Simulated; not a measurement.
# F9Mo3, PBE: a self-consistent calculation at fixed positions

Program: an electronic-structure code (development build), plane waves with its own PAW datasets. The cell is a slab in vacuum. It was generated, and needn't be a real material.

## Input

Lengths are in Å, energies in eV and positions fractional. Keys for the starting density, mixing and convergence are left out.

```yaml
crystal:
  lattice:
    - [3.996588, 0.0, 0.0]
    - [-0.066994, -3.932427, 0.0]
    - [0.0, 0.0, 25.06602408]
  atoms:
    - { symbol: F, position: [0.027154, 0.507269, 0.3857891] }
    - { symbol: F, position: [0.998508, 0.438186, 0.53609609] }
    - { symbol: F, position: [0.096397, 0.472669, 0.69650664] }
    - { symbol: F, position: [0.526806, 0.924874, 0.37720018] }
    - { symbol: F, position: [0.586869, 0.932698, 0.54076728] }
    - { symbol: F, position: [0.650457, 0.947178, 0.68605905] }
    - { symbol: F, position: [0.004106, 0.964049, 0.29989988] }
    - { symbol: F, position: [0.037281, 0.953075, 0.46300941] }
    - { symbol: F, position: [0.132459, 0.927823, 0.61374817] }
    - { symbol: Mo, position: [0.013202, 0.001233, 0.37536731] }
    - { symbol: Mo, position: [0.052944, 0.938166, 0.53951412] }
    - { symbol: Mo, position: [0.088105, 0.958295, 0.70010012] }
kpoints:
  mp_grid: { grid: [5, 5, 1], shift: [0.0, 0.0, 0.0] }
magnetization:
  spin_polarized: false
scf:
  occupations: { method: fermi_dirac }
hamiltonian:
  pseudopotentials: { kind: paw }
  xc: pbe
basis:
  ecutwfc: 420
efield:
  axis: 3
  dipole_correction: true
```

## Result

- Free energy: -22139.3672 eV per cell, -1844.9473 eV per atom (its zero depends on the PAW datasets)
- Energy extrapolated to zero smearing: -22139.1127 eV per cell
- Valence electrons: 105
- k-points at the start of the run: 13
- Spin: not polarised

Electrons near each atom are the smooth valence density's integral over a sphere (radii in Å: F 0.96, Mo 1.40). The spheres may overlap, only waves up to 11 Å⁻¹ are summed, and the values aren't ionic charges.

| Atom | Electrons |
|---|---|
| F 1 | 6.77 |
| F 2 | 6.78 |
| F 3 | 6.78 |
| F 4 | 6.75 |
| F 5 | 6.79 |
| F 6 | 6.82 |
| F 7 | 6.66 |
| F 8 | 6.76 |
| F 9 | 6.77 |
| Mo 10 | 12.99 |
| Mo 11 | 13.43 |
| Mo 12 | 13.15 |

Long-wave Fourier components of the smooth valence density, as the integral over the cell of the density times exp(-iG·r), in electrons:

| h k l | d, Å | Re | Im |
|---|---|---|---|
| 0 0 1 | 25.066 | -70.5 | 9.99 |
| 0 0 2 | 12.533 | 5.63 | -2.54 |
| 0 0 3 | 8.355 | 24.0 | -10.2 |
| 0 0 4 | 6.266 | -6.12 | 2.97 |
| 0 0 5 | 5.013 | -15.9 | 24.6 |
| 0 0 6 | 4.178 | 9.83 | -45.0 |
| 1 0 0 | 3.996 | 45.1 | -10.4 |
| 1 0 1 | 3.946 | -24.5 | 6.63 |
| 1 0 -1 | 3.946 | -35.4 | 5.50 |
| 0 1 0 | 3.932 | 43.6 | 16.0 |
| 0 1 1 | 3.885 | -31.0 | -10.3 |
| 0 1 -1 | 3.885 | -26.8 | -11.9 |
| 1 0 2 | 3.807 | -1.91 | 3.30 |
| 1 0 -2 | 3.807 | 6.69 | -0.21 |

This state isn't known to be the ground state.
